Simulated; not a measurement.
# AlLa, r2SCAN: a self-consistent calculation at fixed positions

Program: an electronic-structure code (development build), plane waves with its own PAW datasets. The cell is disordered. It was generated, and needn't be a real material.

## Input

Lengths are in Å, energies in eV and positions fractional. Keys for the starting density, mixing and convergence are left out.

```yaml
crystal:
  lattice:
    - [3.75877, -0.26946, -0.144266]
    - [-0.260716, 3.420349, 0.244373]
    - [-1.638926, -0.331243, 4.321723]
  atoms:
    - { symbol: Al, position: [0.231096, 0.730783, 0.501588] }
    - { symbol: La, position: [0.960286, 0.217521, 0.925863] }
kpoints:
  mp_grid: { grid: [5, 5, 4], shift: [0.5, 0.0, 0.0] }
magnetization:
  spin_polarized: false
scf:
  occupations: { method: methfessel_paxton, width: 0.2357 }
  lower_state_search: "off"
hamiltonian:
  pseudopotentials: { kind: paw }
  xc: r2scan
basis:
  ecutwfc: 500
```

## Result

- Free energy: -6804.7834 eV per cell, -3402.3917 eV per atom (its zero depends on the PAW datasets)
- Energy extrapolated to zero smearing: -6804.7831 eV per cell
- Valence electrons: 14
- k-points at the start of the run: 51
- Spin: not polarised

Electrons near each atom are the smooth valence density's integral over a sphere (radii in Å: Al 1.40, La 1.40). The spheres may overlap, only waves up to 11 Å⁻¹ are summed, and the values aren't ionic charges.

| Atom | Electrons |
|---|---|
| Al 1 | 2.06 |
| La 2 | 8.35 |

Long-wave Fourier components of the smooth valence density, as its integral over the cell times exp(-iG·r), in electrons:

| h k l | d, Å | Re | Im |
|---|---|---|---|
| 0 0 1 | 4.277 | 4.32 | 2.91 |
| 1 0 0 | 3.443 | 4.89 | 0.34 |
| 0 1 0 | 3.398 | 0.88 | -3.82 |
| 1 0 -1 | 3.393 | 4.60 | -0.23 |
| 0 1 -1 | 2.712 | -0.83 | -3.32 |
| 1 -1 0 | 2.627 | -0.33 | 3.09 |
| 0 1 1 | 2.612 | 1.91 | -2.44 |
| 1 -1 -1 | 2.559 | 1.29 | 2.72 |
| 1 0 1 | 2.287 | 1.74 | 1.35 |
| 1 1 -1 | 2.269 | 0.04 | -2.17 |
| 1 1 0 | 2.253 | 0.87 | -1.94 |
| 1 0 -2 | 2.244 | 1.66 | -1.18 |
| 0 0 2 | 2.139 | 0.83 | 1.47 |
| 1 -1 1 | 2.014 | -0.88 | 1.29 |

This state isn't known to be the ground state.
